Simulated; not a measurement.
# Ca2Mo2F8, a composed functional: a self-consistent calculation at fixed positions

Program: an electronic-structure code (development build), plane waves with its own PAW datasets. The cell is a known structure type with other elements put in, at an estimated volume. It was generated, and needn't be a real material.

## Input

Lengths are in Å, energies in eV and positions fractional. Keys for the starting density, mixing and convergence are left out.

```yaml
crystal:
  lattice:
    - [-0.09034, 0.0, 5.40819976]
    - [5.33039591, 0.0, 0.0]
    - [2.62002846, 5.70093595, 2.70409938]
  atoms:
    - { symbol: Ca, position: [0.3883, 0.6383, 0.2234] }
    - { symbol: Ca, position: [0.6117, 0.3617, 0.7766] }
    - { symbol: Mo, position: [0.8784, 0.1284, 0.2432] }
    - { symbol: Mo, position: [0.1216, 0.8716, 0.7568] }
    - { symbol: F, position: [0.2485, 0.9425, 0.927] }
    - { symbol: F, position: [0.8245, 0.6305, 0.927] }
    - { symbol: F, position: [0.7515, 0.0575, 0.073] }
    - { symbol: F, position: [0.1755, 0.3695, 0.073] }
    - { symbol: F, position: [0.6062, 0.2822, 0.4356] }
    - { symbol: F, position: [0.9582, 0.7822, 0.4356] }
    - { symbol: F, position: [0.3938, 0.7178, 0.5644] }
    - { symbol: F, position: [0.0418, 0.2178, 0.5644] }
kpoints:
  mp_grid: { grid: [4, 4, 3], shift: [0.0, 0.0, 0.0] }
magnetization:
  spin_polarized: false
scf:
  occupations: { method: fermi_dirac }
  lower_state_search: "off"
hamiltonian:
  pseudopotentials: { kind: paw }
  xc: { exchange: { slater: 0.42, rpw86: 0.58 }, correlation: pbe }
basis:
  ecutwfc: 420
```

## Result

- Free energy: -19841.7549 eV per cell, -1653.4796 eV per atom (its zero depends on the PAW datasets)
- Energy extrapolated to zero smearing: -19841.5911 eV per cell
- Valence electrons: 104
- k-points at the start of the run: 26
- Spin: not polarised

Electrons near each atom are the smooth valence density's integral over a sphere (radii in Å: Ca 1.40, Mo 1.40, F 0.96). The spheres may overlap, only waves up to 11 Å⁻¹ are summed, and the values aren't ionic charges.

| Atom | Electrons |
|---|---|
| Ca 1 | 8.41 |
| Ca 2 | 8.41 |
| Mo 3 | 14.28 |
| Mo 4 | 14.28 |
| F 5 | 6.90 |
| F 6 | 6.90 |
| F 7 | 6.90 |
| F 8 | 6.90 |
| F 9 | 6.72 |
| F 10 | 6.72 |
| F 11 | 6.72 |
| F 12 | 6.72 |

Long-wave Fourier components of the smooth valence density, as its integral over the cell times exp(-iG·r), in electrons:

| h k l | d, Å | Re | Im |
|---|---|---|---|
| 0 0 1 | 5.701 | 2.77 | 0.00 |
| 1 0 1 | 4.886 | 12.3 | 0.00 |
| 1 0 0 | 4.886 | 12.3 | 0.00 |
| 0 1 1 | 4.828 | -8.45 | 0.00 |
| 0 1 0 | 4.828 | 8.45 | 0.00 |
| 1 -1 -1 | 3.178 | -29.1 | 0.00 |
| 1 -1 1 | 3.178 | 29.1 | 0.00 |
| 1 1 2 | 3.142 | -28.9 | 0.00 |
| 1 1 0 | 3.142 | 28.9 | 0.00 |
| 1 0 2 | 3.110 | -6.37 | 0.00 |
| 1 0 -1 | 3.110 | -6.37 | 0.00 |
| 0 1 2 | 3.094 | -9.95 | 0.00 |
| 0 1 -1 | 3.094 | 9.95 | 0.00 |
| 0 0 2 | 2.850 | 2.60 | 0.00 |

This state isn't known to be the ground state.
